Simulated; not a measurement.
# Sr4O4, r2SCAN: a self-consistent calculation at fixed positions

Program: an electronic-structure code (development build), plane waves with its own PAW datasets. The cell is a known structure type with other elements put in, at an estimated volume. It was generated, and needn't be a real material.

## Input

Lengths are in Å, energies in eV and positions fractional. Keys for the starting density, mixing and convergence are left out.

```yaml
crystal:
  lattice:
    - [2.025853, 3.508875, 0.0]
    - [-2.025853, 3.508875, 0.0]
    - [0.0, 0.0, 9.891082]
  atoms:
    - { symbol: Sr, position: [0.3333, 0.3334, 0.25] }
    - { symbol: Sr, position: [0.6666, 0.6667, 0.75] }
    - { symbol: Sr, position: [0.0, 0.0, 0.0] }
    - { symbol: Sr, position: [0.0, 0.0, 0.5] }
    - { symbol: O, position: [0.3333, 0.3334, 0.8539] }
    - { symbol: O, position: [0.6666, 0.6667, 0.3539] }
    - { symbol: O, position: [0.3333, 0.3334, 0.6461] }
    - { symbol: O, position: [0.6667, 0.6667, 0.1461] }
kpoints:
  mp_grid: { grid: [5, 5, 2], shift: [0.0, 0.0, 0.5] }
magnetization:
  spin_polarized: false
scf:
  occupations: { method: fermi_dirac, width: 0.0425 }
  lower_state_search: "off"
hamiltonian:
  pseudopotentials: { kind: paw }
  xc: r2scan
basis:
  ecutwfc: 500
```

## Result

- Free energy: -16501.3058 eV per cell, -2062.6632 eV per atom (its zero depends on the PAW datasets)
- Energy extrapolated to zero smearing: -16501.3058 eV per cell
- Valence electrons: 64
- k-points at the start of the run: 25
- Spin: not polarised

Electrons near each atom are the smooth valence density's integral over a sphere (radii in Å: Sr 1.40, O 0.95). The spheres may overlap, only waves up to 11 Å⁻¹ are summed, and the values aren't ionic charges.

| Atom | Electrons |
|---|---|
| Sr 1 | 8.16 |
| Sr 2 | 8.16 |
| Sr 3 | 8.06 |
| Sr 4 | 8.06 |
| O 5 | 5.61 |
| O 6 | 5.61 |
| O 7 | 5.61 |
| O 8 | 5.61 |

Long-wave Fourier components of the smooth valence density, as its integral over the cell times exp(-iG·r), in electrons:

| h k l | d, Å | Re | Im |
|---|---|---|---|
| 0 0 2 | 4.946 | -5.65 | 0.00 |
| 0 1 0 | 3.509 | -4.83 | 0.01 |
| 1 0 0 | 3.509 | -4.83 | 0.00 |
| 1 1 0 | 3.509 | -4.83 | 0.00 |
| 0 1 1 | 3.307 | 4.47 | 0.00 |
| 0 1 -1 | 3.307 | -4.47 | 0.00 |
| 1 0 1 | 3.307 | 4.47 | 0.00 |
| 1 0 -1 | 3.307 | -4.47 | 0.00 |
| 1 1 1 | 3.307 | -4.47 | 0.00 |
| 1 1 -1 | 3.307 | 4.47 | 0.00 |
| 0 1 2 | 2.862 | 15.5 | 0.00 |
| 0 1 -2 | 2.862 | 15.5 | 0.00 |
| 1 0 2 | 2.862 | 15.5 | 0.00 |
| 1 0 -2 | 2.862 | 15.5 | 0.00 |

This state isn't known to be the ground state.
